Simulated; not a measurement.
# GdCd3, PBE: a self-consistent calculation at fixed positions

Program: an electronic-structure code (development build), plane waves with its own PAW datasets. The cell is a known structure type with other elements put in, at an estimated volume. It was generated, and needn't be a real material.

## Input

Lengths are in Å, energies in eV and positions fractional. Keys for the starting density, mixing and convergence are left out.

```yaml
crystal:
  lattice:
    - [4.617262, 0.0, 0.0]
    - [0.0, 4.617262, 0.0]
    - [0.0, 0.0, 4.617262]
  atoms:
    - { symbol: Gd, position: [0.0, 0.0, 0.0] }
    - { symbol: Cd, position: [0.0, 0.5, 0.5] }
    - { symbol: Cd, position: [0.5, 0.0, 0.5] }
    - { symbol: Cd, position: [0.5, 0.5, 0.0] }
kpoints:
  mp_grid: { grid: [4, 4, 4], shift: [0.0, 0.0, 0.0] }
magnetization:
  spin_polarized: false
scf:
  occupations: { method: fermi_dirac }
  lower_state_search: "off"
hamiltonian:
  pseudopotentials: { kind: paw }
  xc: pbe
basis:
  ecutwfc: 420
```

## Result

- Free energy: -34089.5333 eV per cell, -8522.3833 eV per atom (its zero depends on the PAW datasets)
- Energy extrapolated to zero smearing: -34089.0678 eV per cell
- Valence electrons: 78
- k-points at the start of the run: 10
- Spin: not polarised

Electrons near each atom are the smooth valence density's integral over a sphere (radii in Å: Gd 1.40, Cd 1.40). The spheres may overlap, only waves up to 11 Å⁻¹ are summed, and the values aren't ionic charges.

| Atom | Electrons |
|---|---|
| Gd 1 | 15.84 |
| Cd 2 | 18.74 |
| Cd 3 | 18.74 |
| Cd 4 | 18.74 |

Long-wave Fourier components of the smooth valence density, as its integral over the cell times exp(-iG·r), in electrons:

| h k l | d, Å | Re | Im |
|---|---|---|---|
| 0 0 1 | 4.617 | -2.78 | 0.00 |
| 0 1 0 | 4.617 | -2.78 | 0.00 |
| 1 0 0 | 4.617 | -2.78 | 0.00 |
| 0 1 1 | 3.265 | -2.98 | 0.00 |
| 0 1 -1 | 3.265 | -2.98 | 0.00 |
| 1 0 1 | 3.265 | -2.98 | 0.00 |
| 1 0 -1 | 3.265 | -2.98 | 0.00 |
| 1 1 0 | 3.265 | -2.98 | 0.00 |
| 1 -1 0 | 3.265 | -2.98 | 0.00 |
| 1 1 1 | 2.666 | 46.3 | 0.00 |
| 1 1 -1 | 2.666 | 46.3 | 0.00 |
| 1 -1 1 | 2.666 | 46.3 | 0.00 |
| 1 -1 -1 | 2.666 | 46.3 | 0.00 |
| 0 0 2 | 2.309 | 40.6 | 0.00 |

This state isn't known to be the ground state.
